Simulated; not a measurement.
# Ge2DyAu2, PBE: a self-consistent calculation at fixed positions

Program: an electronic-structure code (development build), plane waves with its own PAW datasets. The cell is a known structure type with other elements put in, then strained and with its atoms displaced. It was generated, and needn't be a real material.

## Input

Lengths are in Å, energies in eV and positions fractional. Keys for the starting density, mixing and convergence are left out.

```yaml
crystal:
  lattice:
    - [-0.003418, 4.316162, -0.01334]
    - [4.329958, -0.003418, 0.001773]
    - [2.161136, 2.172423, -5.194398]
  atoms:
    - { symbol: Ge, position: [0.38404, 0.391822, 0.259949] }
    - { symbol: Ge, position: [0.620394, 0.686523, 0.774324] }
    - { symbol: Dy, position: [0.037167, 0.071211, 0.98138] }
    - { symbol: Au, position: [0.732167, 0.234625, 0.486033] }
    - { symbol: Au, position: [0.264117, 0.794745, 0.489779] }
kpoints:
  mp_grid: { grid: [5, 5, 4], shift: [0.5, 0.5, 0.5] }
magnetization:
  spin_polarized: false
scf:
  occupations: { method: fermi_dirac }
  lower_state_search: "off"
hamiltonian:
  pseudopotentials: { kind: paw }
  xc: pbe
basis:
  ecutwfc: 420
```

## Result

- Free energy: -45491.8835 eV per cell, -9098.3767 eV per atom (its zero depends on the PAW datasets)
- Energy extrapolated to zero smearing: -45491.4793 eV per cell
- Valence electrons: 86
- k-points at the start of the run: 50
- Spin: not polarised

Electrons near each atom are the smooth valence density's integral over a sphere (radii in Å: Ge 1.40, Dy 1.40, Au 1.40). The spheres may overlap, only waves up to 11 Å⁻¹ are summed, and the values aren't ionic charges.

| Atom | Electrons |
|---|---|
| Ge 1 | 13.43 |
| Ge 2 | 13.27 |
| Dy 3 | 17.85 |
| Au 4 | 18.18 |
| Au 5 | 18.12 |

Long-wave Fourier components of the smooth valence density, as its integral over the cell times exp(-iG·r), in electrons:

| h k l | d, Å | Re | Im |
|---|---|---|---|
| 0 0 1 | 5.189 | -14.2 | -0.59 |
| 0 1 0 | 3.997 | 5.88 | -3.73 |
| 0 1 1 | 3.995 | -8.72 | 1.54 |
| 1 0 1 | 3.994 | 2.42 | 0.43 |
| 1 0 0 | 3.976 | -4.66 | -3.29 |
| 1 -1 0 | 3.059 | 7.61 | 4.68 |
| 1 1 1 | 3.054 | 6.12 | -13.7 |
| 1 0 2 | 2.707 | 21.0 | -3.19 |
| 0 1 -1 | 2.704 | 20.1 | -7.58 |
| 0 1 2 | 2.701 | 24.4 | -6.43 |
| 1 0 -1 | 2.691 | 24.4 | -3.05 |
| 1 -1 1 | 2.641 | 28.7 | 7.12 |
| 1 1 2 | 2.637 | 32.8 | -5.06 |
| 1 -1 -1 | 2.630 | 35.6 | 3.03 |

This state isn't known to be the ground state.
